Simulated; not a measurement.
# CdTiO3, r2SCAN +U: a self-consistent calculation at fixed positions

Program: an electronic-structure code (development build), plane waves with its own PAW datasets. The cell is strained, with displaced atoms. It was generated, and needn't be a real material.

## Input

Lengths are in Å, energies in eV and positions fractional. Keys for the starting density, mixing and convergence are left out.

```yaml
crystal:
  lattice:
    - [3.642607, -0.075607, 0.100373]
    - [-0.075607, 3.769377, -0.00528]
    - [0.100373, -0.00528, 3.699926]
  atoms:
    - { symbol: Cd, position: [0.981886, 0.01981, 0.0375] }
    - { symbol: Ti, position: [0.509685, 0.514067, 0.478139] }
    - { symbol: O, position: [0.008233, 0.937904, 0.503323] }
    - { symbol: O, position: [0.435326, 0.032783, 0.963586] }
    - { symbol: O, position: [0.990403, 0.491169, 0.0512] }
kpoints:
  mp_grid: { grid: [5, 5, 5], shift: [0.0, 0.5, 0.5] }
magnetization:
  spin_polarized: true
scf:
  occupations: { method: fermi_dirac }
hamiltonian:
  pseudopotentials: { kind: paw }
  xc: r2scan
  hubbard:
    projectors: all-electron-ortho-atomic
    sites: [{ species: Ti, l: d, u_eff: 5.83 }]
basis:
  ecutwfc: 500
```

## Result

- Free energy: -12467.0113 eV per cell, -2493.4023 eV per atom (its zero depends on the PAW datasets)
- Energy extrapolated to zero smearing: -12466.9924 eV per cell
- Valence electrons: 50
- k-points at the start of the run: 63
- Spin: collinear
- Total spin moment of the cell: about 2.0 μB

Electrons near each atom are the smooth valence density's integral over a sphere (radii in Å: Cd 1.40, Ti 1.40, O 0.95). The spheres may overlap, only waves up to 11 Å⁻¹ are summed, and the values aren't ionic charges. The spin moments are the program's own, from other spheres that don't overlap.

| Atom | Electrons | Spin moment, μB |
|---|---|---|
| Cd 1 | 21.35 | 0.00 |
| Ti 2 | 10.50 | 1.55 |
| O 3 | 5.90 | 0.01 |
| O 4 | 5.99 | 0.01 |
| O 5 | 5.90 | 0.01 |

Eigenvalues of the Hubbard occupation matrices (spin up; spin down):

- Ti 2 3d: 0.05 0.05 0.07 0.99 0.99; 0.03 0.04 0.04 0.05 0.06

Long-wave Fourier components of the smooth valence density, as the integral over the cell of the density times exp(-iG·r), in electrons:

| h k l | d, Å | Re | Im |
|---|---|---|---|
| 0 1 0 | 3.767 | 11.2 | -0.50 |
| 0 0 1 | 3.696 | 10.9 | -4.99 |
| 1 0 0 | 3.636 | 11.9 | 0.29 |
| 1 -1 0 | 2.671 | 14.7 | -1.12 |
| 1 0 1 | 2.666 | 15.2 | -4.21 |
| 0 1 -1 | 2.640 | 14.6 | -5.11 |
| 0 1 1 | 2.637 | 14.1 | -4.26 |
| 1 1 0 | 2.565 | 14.0 | -0.99 |
| 1 0 -1 | 2.524 | 12.9 | 3.68 |
| 1 -1 1 | 2.208 | -3.83 | -0.82 |
| 1 1 1 | 2.145 | -5.15 | -4.12 |
| 1 -1 -1 | 2.124 | -5.69 | 4.15 |
| 1 1 -1 | 2.071 | -4.66 | 1.24 |
| 0 2 0 | 1.883 | 20.3 | -1.78 |

This state isn't known to be the ground state.
